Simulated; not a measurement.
# Ta2K4S8Co2, a composed functional: a self-consistent calculation at fixed positions

Program: an electronic-structure code (development build), plane waves with its own PAW datasets. The cell is a known structure type with other elements put in, then strained and with its atoms displaced. It was generated, and needn't be a real material.

## Input

Lengths are in Å, energies in eV and positions fractional. Keys for the starting density, mixing and convergence are left out.

```yaml
crystal:
  lattice:
    - [-5.743959, -0.005252, -0.086354]
    - [3.036888, -0.100456, 10.914296]
    - [2.877824, 6.475977, -0.016897]
  atoms:
    - { symbol: Ta, position: [0.374384, 0.755109, 0.755845] }
    - { symbol: Ta, position: [0.627262, 0.242993, 0.245496] }
    - { symbol: K, position: [0.551686, 0.115957, 0.758572] }
    - { symbol: K, position: [0.198382, 0.384929, 0.726883] }
    - { symbol: K, position: [0.441476, 0.886461, 0.24878] }
    - { symbol: K, position: [0.815894, 0.621177, 0.234865] }
    - { symbol: S, position: [0.246063, 0.138434, 0.051692] }
    - { symbol: S, position: [0.882433, 0.137656, 0.470323] }
    - { symbol: S, position: [0.571733, 0.365746, 0.471564] }
    - { symbol: S, position: [0.788426, 0.361249, 0.055498] }
    - { symbol: S, position: [0.756712, 0.868228, 0.943996] }
    - { symbol: S, position: [0.11876, 0.859108, 0.549784] }
    - { symbol: S, position: [0.395248, 0.634472, 0.531842] }
    - { symbol: S, position: [0.228482, 0.633246, 0.961892] }
    - { symbol: Co, position: [0.881129, 0.755138, 0.741801] }
    - { symbol: Co, position: [0.114835, 0.243459, 0.263179] }
kpoints:
  mp_grid: { grid: [4, 2, 3], shift: [0.5, 0.0, 0.0] }
magnetization:
  spin_polarized: false
scf:
  occupations: { method: fermi_dirac, width: 0.044 }
  lower_state_search: "off"
hamiltonian:
  pseudopotentials: { kind: paw }
  xc: { exchange: r2scan, correlation: pbe }
basis:
  ecutwfc: 500
```

## Result

- Free energy: -43577.3092 eV per cell, -2723.5818 eV per atom (its zero depends on the PAW datasets)
- Energy extrapolated to zero smearing: -43577.2089 eV per cell
- Valence electrons: 144
- k-points at the start of the run: 12
- Spin: not polarised

Electrons near each atom are the smooth valence density's integral over a sphere (radii in Å: Ta 1.40, K 1.40, S 1.32, Co 1.39). The spheres may overlap, only waves up to 11 Å⁻¹ are summed, and the values aren't ionic charges.

| Atom | Electrons |
|---|---|
| Ta 1 | 12.03 |
| Ta 2 | 11.98 |
| K 3 | 7.84 |
| K 4 | 7.84 |
| K 5 | 7.83 |
| K 6 | 7.83 |
| S 7 | 5.64 |
| S 8 | 5.56 |
| S 9 | 5.38 |
| S 10 | 5.65 |
| S 11 | 5.61 |
| S 12 | 5.64 |
| S 13 | 5.47 |
| S 14 | 5.55 |
| Co 15 | 16.34 |
| Co 16 | 16.37 |

Long-wave Fourier components of the smooth valence density, as its integral over the cell times exp(-iG·r), in electrons:

| h k l | d, Å | Re | Im |
|---|---|---|---|
| 0 1 0 | 10.866 | 2.09 | -0.06 |
| 0 0 1 | 6.473 | -1.90 | 0.32 |
| 0 1 -1 | 5.607 | 40.6 | 1.25 |
| 0 1 1 | 5.515 | -38.7 | 1.72 |
| 0 2 0 | 5.433 | -53.1 | -0.62 |
| 1 -1 0 | 5.139 | -1.27 | 0.68 |
| 1 -1 -1 | 5.130 | -2.23 | -2.77 |
| 1 0 -1 | 5.083 | -3.51 | 3.10 |
| 1 0 0 | 5.058 | 1.47 | -1.09 |
| 1 -2 0 | 4.321 | -11.3 | -0.13 |
| 1 -2 -1 | 4.294 | -7.91 | -1.30 |
| 1 1 -1 | 4.213 | 14.9 | -1.12 |
| 0 2 -1 | 4.200 | 5.77 | -2.12 |
| 1 1 0 | 4.179 | -8.93 | 1.24 |

This state isn't known to be the ground state.
